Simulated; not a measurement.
# Pd, PBE: a self-consistent calculation at fixed positions

Program: an electronic-structure code (development build), plane waves with its own PAW datasets. The cell is a known structure type with other elements put in, then strained and with its atoms displaced. It was generated, and needn't be a real material.

## Input

Lengths are in Å, energies in eV and positions fractional. Keys for the starting density, mixing and convergence are left out.

```yaml
crystal:
  lattice:
    - [0.002766, 1.948141, 1.914405]
    - [1.921155, 0.01911, 1.898061]
    - [1.909909, 1.920551, 0.030356]
  atoms:
    - { symbol: Pd, position: [0.046116, 0.979651, 0.041533] }
kpoints:
  mp_grid: { grid: [8, 8, 8], shift: [0.0, 0.0, 0.0] }
magnetization:
  spin_polarized: false
scf:
  occupations: { method: fermi_dirac }
  lower_state_search: "off"
hamiltonian:
  pseudopotentials: { kind: paw }
  xc: pbe
basis:
  ecutwfc: 420
```

## Result

- Free energy: -6972.7703 eV per cell, -6972.7703 eV per atom (its zero depends on the PAW datasets)
- Energy extrapolated to zero smearing: -6972.7409 eV per cell
- Valence electrons: 18
- k-points at the start of the run: 260
- Spin: not polarised

Electrons near each atom are the smooth valence density's integral over a sphere (radii in Å: Pd 1.40). The spheres may overlap, only waves up to 11 Å⁻¹ are summed, and the values aren't ionic charges.

| Atom | Electrons |
|---|---|
| Pd 1 | 17.49 |

Long-wave Fourier components of the smooth valence density, as its integral over the cell times exp(-iG·r), in electrons:

| h k l | d, Å | Re | Im |
|---|---|---|---|
| 1 1 1 | 2.225 | 7.81 | -3.51 |
| 1 0 0 | 2.221 | 8.19 | -2.44 |
| 0 1 0 | 2.196 | 8.35 | 1.07 |
| 0 0 1 | 2.179 | 8.05 | -2.15 |
| 1 0 1 | 1.924 | 5.93 | -3.65 |
| 0 1 1 | 1.914 | 6.84 | -0.92 |
| 1 1 0 | 1.891 | 6.68 | -1.09 |
| 2 1 1 | 1.365 | 2.46 | -2.13 |
| 1 -1 0 | 1.360 | 2.95 | -1.31 |
| 1 1 2 | 1.354 | 2.46 | -2.01 |
| 1 2 1 | 1.350 | 3.01 | -0.91 |
| 1 0 -1 | 1.340 | 3.07 | -0.09 |
| 0 1 -1 | 1.332 | 2.80 | 1.15 |
| 2 0 1 | 1.167 | 1.21 | -1.35 |

This state isn't known to be the ground state.
